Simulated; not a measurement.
# Rh6Ta2, PBE: a self-consistent calculation at fixed positions

Program: an electronic-structure code (development build), plane waves with its own PAW datasets. The cell is strained, with displaced atoms. It was generated, and needn't be a real material.

## Input

Lengths are in Å, energies in eV and positions fractional. Keys for the starting density, mixing and convergence are left out.

```yaml
crystal:
  lattice:
    - [7.839802, -0.009386, -0.034417]
    - [-0.004693, 3.968895, -0.088112]
    - [-0.017208, -0.088112, 4.061241]
  atoms:
    - { symbol: Rh, position: [0.013801, 0.464689, 0.528919] }
    - { symbol: Rh, position: [0.471802, 0.455553, 0.530563] }
    - { symbol: Rh, position: [0.223741, 0.985647, 0.435624] }
    - { symbol: Rh, position: [0.756183, 0.040266, 0.501786] }
    - { symbol: Rh, position: [0.26798, 0.473099, 0.038733] }
    - { symbol: Rh, position: [0.733789, 0.481485, 0.036501] }
    - { symbol: Ta, position: [0.979308, 0.990754, 0.012412] }
    - { symbol: Ta, position: [0.481617, 0.007405, 0.935061] }
kpoints:
  mp_grid: { grid: [3, 5, 5], shift: [0.5, 0.0, 0.0] }
magnetization:
  spin_polarized: false
scf:
  occupations: { method: fermi_dirac }
  lower_state_search: "off"
hamiltonian:
  pseudopotentials: { kind: paw }
  xc: pbe
basis:
  ecutwfc: 420
```

## Result

- Free energy: -58284.3938 eV per cell, -7285.5492 eV per atom (its zero depends on the PAW datasets)
- Energy extrapolated to zero smearing: -58284.2745 eV per cell
- Valence electrons: 128
- k-points at the start of the run: 38
- Spin: not polarised

Electrons near each atom are the smooth valence density's integral over a sphere (radii in Å: Rh 1.40, Ta 1.40). The spheres may overlap, only waves up to 11 Å⁻¹ are summed, and the values aren't ionic charges.

| Atom | Electrons |
|---|---|
| Rh 1 | 16.36 |
| Rh 2 | 16.47 |
| Rh 3 | 16.51 |
| Rh 4 | 16.33 |
| Rh 5 | 16.53 |
| Rh 6 | 16.28 |
| Ta 7 | 11.14 |
| Ta 8 | 11.25 |

Long-wave Fourier components of the smooth valence density, as its integral over the cell times exp(-iG·r), in electrons:

| h k l | d, Å | Re | Im |
|---|---|---|---|
| 1 0 0 | 7.840 | -0.01 | -3.75 |
| 0 0 1 | 4.058 | -8.78 | -3.45 |
| 0 1 0 | 3.966 | -8.22 | -12.1 |
| 2 0 0 | 3.920 | -8.99 | 3.50 |
| 1 0 -1 | 3.617 | -0.45 | 6.27 |
| 1 0 1 | 3.591 | -8.46 | -1.77 |
| 1 -1 0 | 3.543 | 2.15 | 1.00 |
| 1 1 0 | 3.535 | 7.22 | 4.74 |
| 0 1 -1 | 2.901 | -8.69 | 4.92 |
| 2 0 -1 | 2.832 | -6.31 | -10.3 |
| 2 0 1 | 2.807 | -10.3 | 17.3 |
| 2 -1 0 | 2.792 | -8.14 | -1.12 |
| 2 1 0 | 2.784 | -5.72 | -1.78 |
| 0 1 1 | 2.776 | -6.97 | 2.86 |

This state isn't known to be the ground state.
